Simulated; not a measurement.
# Cl4F12, r2SCAN: a self-consistent calculation at fixed positions

Program: an electronic-structure code (development build), plane waves with its own PAW datasets. The cell is strained, with displaced atoms. It was generated, and needn't be a real material.

## Input

Lengths are in Å, energies in eV and positions fractional. Keys for the starting density, mixing and convergence are left out.

```yaml
crystal:
  lattice:
    - [9.094736, 0.006586, 0.001211]
    - [0.004548, 6.285918, -0.012361]
    - [0.000621, -0.009175, 4.677873]
  atoms:
    - { symbol: Cl, position: [0.158151, 0.252051, 0.385781] }
    - { symbol: Cl, position: [0.341549, 0.751996, 0.882551] }
    - { symbol: Cl, position: [0.652224, 0.247889, 0.116981] }
    - { symbol: Cl, position: [0.842712, 0.751275, 0.6225] }
    - { symbol: F, position: [0.046213, 0.247069, 0.103147] }
    - { symbol: F, position: [0.457023, 0.749969, 0.591991] }
    - { symbol: F, position: [0.542163, 0.248697, 0.398299] }
    - { symbol: F, position: [0.956081, 0.750497, 0.899414] }
    - { symbol: F, position: [0.149857, 0.534143, 0.369209] }
    - { symbol: F, position: [0.346112, 0.470357, 0.861908] }
    - { symbol: F, position: [0.648033, 0.965117, 0.140917] }
    - { symbol: F, position: [0.848673, 0.030598, 0.639551] }
    - { symbol: F, position: [0.846788, 0.468735, 0.634814] }
    - { symbol: F, position: [0.652505, 0.535147, 0.138677] }
    - { symbol: F, position: [0.348968, 0.035794, 0.859547] }
    - { symbol: F, position: [0.151195, 0.971703, 0.367625] }
kpoints:
  mp_grid: { grid: [2, 3, 4], shift: [0.5, 0.5, 0.0] }
magnetization:
  spin_polarized: false
scf:
  occupations: { method: gaussian, width: 0.1218 }
  lower_state_search: "off"
hamiltonian:
  pseudopotentials: { kind: paw }
  xc: r2scan
basis:
  ecutwfc: 500
```

## Result

- Free energy: -14026.5164 eV per cell, -876.6573 eV per atom (its zero depends on the PAW datasets)
- Energy extrapolated to zero smearing: -14026.5164 eV per cell
- Valence electrons: 112
- k-points at the start of the run: 12
- Spin: not polarised

Electrons near each atom are the smooth valence density's integral over a sphere (radii in Å: Cl 1.28, F 0.96). The spheres may overlap, only waves up to 11 Å⁻¹ are summed, and the values aren't ionic charges.

| Atom | Electrons |
|---|---|
| Cl 1 | 6.68 |
| Cl 2 | 6.53 |
| Cl 3 | 6.64 |
| Cl 4 | 6.73 |
| F 5 | 6.66 |
| F 6 | 6.62 |
| F 7 | 6.67 |
| F 8 | 6.67 |
| F 9 | 6.66 |
| F 10 | 6.65 |
| F 11 | 6.65 |
| F 12 | 6.67 |
| F 13 | 6.66 |
| F 14 | 6.64 |
| F 15 | 6.65 |
| F 16 | 6.67 |

Long-wave Fourier components of the smooth valence density, as its integral over the cell times exp(-iG·r), in electrons:

| h k l | d, Å | Re | Im |
|---|---|---|---|
| 1 0 0 | 9.095 | -0.21 | -0.29 |
| 0 1 0 | 6.286 | 0.30 | 0.23 |
| 1 1 0 | 5.175 | -0.81 | 0.06 |
| 1 -1 0 | 5.168 | 0.47 | -0.15 |
| 0 0 1 | 4.678 | -0.81 | 0.07 |
| 2 0 0 | 4.547 | -2.50 | -0.41 |
| 1 0 1 | 4.160 | -6.91 | 0.88 |
| 1 0 -1 | 4.159 | -7.19 | -0.40 |
| 0 1 -1 | 3.760 | 17.5 | 0.02 |
| 0 1 1 | 3.746 | -17.2 | -0.01 |
| 2 1 0 | 3.687 | -17.1 | -0.16 |
| 2 -1 0 | 3.682 | 18.4 | 0.10 |
| 1 1 -1 | 3.475 | -0.06 | 0.11 |
| 1 -1 1 | 3.474 | 1.19 | -0.16 |

This state isn't known to be the ground state.
